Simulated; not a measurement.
# RuHf, a composed functional: a self-consistent calculation at fixed positions

Program: an electronic-structure code (development build), plane waves with its own PAW datasets. The cell matches entry 1523508 of the Crystallography Open Database, at 1.024 times its volume per atom.

## Input

Lengths are in Å, energies in eV and positions fractional. Keys for the starting density, mixing and convergence are left out.

```yaml
crystal:
  lattice:
    - [3.25105679, 0.0, 0.0]
    - [0.0, 3.25105679, 0.0]
    - [0.0, 0.0, 3.25105679]
  atoms:
    - { symbol: Ru, position: [0.5, 0.5, 0.5] }
    - { symbol: Hf, position: [0.0, 0.0, 0.0] }
kpoints:
  mp_grid: { grid: [6, 6, 6], shift: [0.0, 0.0, 0.0] }
magnetization:
  spin_polarized: false
scf:
  occupations: { method: fermi_dirac }
  lower_state_search: "off"
hamiltonian:
  pseudopotentials: { kind: paw }
  xc: { exchange: { b88: 0.89, pbe: 0.11 }, correlation: lyp }
basis:
  ecutwfc: 420
```

## Result

- Free energy: -21633.2810 eV per cell, -10816.6405 eV per atom (its zero depends on the PAW datasets)
- Energy extrapolated to zero smearing: -21633.2645 eV per cell
- Valence electrons: 42
- k-points at the start of the run: 20
- Spin: not polarised

Electrons near each atom are the smooth valence density's integral over a sphere (radii in Å: Ru 1.40, Hf 1.40). The spheres may overlap, only waves up to 11 Å⁻¹ are summed, and the values aren't ionic charges.

| Atom | Electrons |
|---|---|
| Ru 1 | 15.30 |
| Hf 2 | 24.14 |

Long-wave Fourier components of the smooth valence density, as its integral over the cell times exp(-iG·r), in electrons:

| h k l | d, Å | Re | Im |
|---|---|---|---|
| 0 0 1 | 3.251 | 7.89 | 0.00 |
| 0 1 0 | 3.251 | 7.89 | 0.00 |
| 1 0 0 | 3.251 | 7.89 | 0.00 |
| 0 1 1 | 2.299 | 21.2 | 0.00 |
| 0 1 -1 | 2.299 | 21.2 | 0.00 |
| 1 0 1 | 2.299 | 21.2 | 0.00 |
| 1 0 -1 | 2.299 | 21.2 | 0.00 |
| 1 1 0 | 2.299 | 21.2 | 0.00 |
| 1 -1 0 | 2.299 | 21.2 | 0.00 |
| 1 1 1 | 1.877 | 6.13 | 0.00 |
| 1 1 -1 | 1.877 | 6.13 | 0.00 |
| 1 -1 1 | 1.877 | 6.13 | 0.00 |
| 1 -1 -1 | 1.877 | 6.13 | 0.00 |
| 0 0 2 | 1.625 | 12.8 | 0.00 |

This state isn't known to be the ground state.
